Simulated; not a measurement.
# As2Na6H4, r2SCAN: a self-consistent calculation at fixed positions

Program: an electronic-structure code (development build), plane waves with its own PAW datasets. The cell is a known structure type with other elements put in, at an estimated volume. It was generated, and needn't be a real material.

## Input

Lengths are in Å, energies in eV and positions fractional. Keys for the starting density, mixing and convergence are left out.

```yaml
crystal:
  lattice:
    - [4.143156, 5.313763, 0.0]
    - [4.143156, -5.313763, 0.0]
    - [0.0, 0.0, -4.878699]
  atoms:
    - { symbol: As, position: [0.69299, 0.30701, 0.75] }
    - { symbol: As, position: [0.30701, 0.69299, 0.25] }
    - { symbol: Na, position: [0.1105, 0.8895, 0.75] }
    - { symbol: Na, position: [0.8895, 0.1105, 0.25] }
    - { symbol: Na, position: [0.59063, 0.81357, 0.75] }
    - { symbol: Na, position: [0.40937, 0.18643, 0.25] }
    - { symbol: Na, position: [0.81357, 0.59063, 0.25] }
    - { symbol: Na, position: [0.18643, 0.40937, 0.75] }
    - { symbol: H, position: [0.149, 0.149, 0.0] }
    - { symbol: H, position: [0.851, 0.851, 0.5] }
    - { symbol: H, position: [0.851, 0.851, 0.0] }
    - { symbol: H, position: [0.149, 0.149, 0.5] }
kpoints:
  mp_grid: { grid: [3, 3, 4], shift: [0.0, 0.0, 0.5] }
magnetization:
  spin_polarized: false
scf:
  occupations: { method: fermi_dirac }
  lower_state_search: "off"
hamiltonian:
  pseudopotentials: { kind: paw }
  xc: r2scan
basis:
  ecutwfc: 500
```

## Result

- Free energy: -18723.2403 eV per cell, -1560.2700 eV per atom (its zero depends on the PAW datasets)
- Energy extrapolated to zero smearing: -18723.0899 eV per cell
- Valence electrons: 88
- k-points at the start of the run: 8
- Spin: not polarised

Electrons near each atom are the smooth valence density's integral over a sphere (radii in Å: As 1.40, Na 1.40, H 0.66). The spheres may overlap, only waves up to 11 Å⁻¹ are summed, and the values aren't ionic charges.

| Atom | Electrons |
|---|---|
| As 1 | 13.80 |
| As 2 | 13.80 |
| Na 3 | 8.40 |
| Na 4 | 8.40 |
| Na 5 | 8.33 |
| Na 6 | 8.33 |
| Na 7 | 8.33 |
| Na 8 | 8.33 |
| H 9 | 0.62 |
| H 10 | 0.62 |
| H 11 | 0.62 |
| H 12 | 0.62 |

Long-wave Fourier components of the smooth valence density, as its integral over the cell times exp(-iG·r), in electrons:

| h k l | d, Å | Re | Im |
|---|---|---|---|
| 0 1 0 | 6.535 | -2.01 | 0.00 |
| 1 0 0 | 6.535 | -2.01 | 0.00 |
| 1 -1 0 | 5.314 | -7.47 | 0.00 |
| 1 1 0 | 4.143 | 13.3 | 0.00 |
| 0 1 1 | 3.909 | 6.96 | 0.00 |
| 0 1 -1 | 3.909 | -6.96 | 0.00 |
| 1 0 1 | 3.909 | -6.96 | 0.00 |
| 1 0 -1 | 3.909 | 6.96 | 0.00 |
| 1 -1 1 | 3.594 | 0.67 | 0.00 |
| 1 -1 -1 | 3.594 | -0.67 | 0.00 |
| 0 2 0 | 3.267 | -18.4 | 0.00 |
| 2 0 0 | 3.267 | -18.4 | 0.00 |
| 1 -2 0 | 3.257 | 18.1 | 0.00 |
| 2 -1 0 | 3.257 | 18.1 | 0.00 |

This state isn't known to be the ground state.
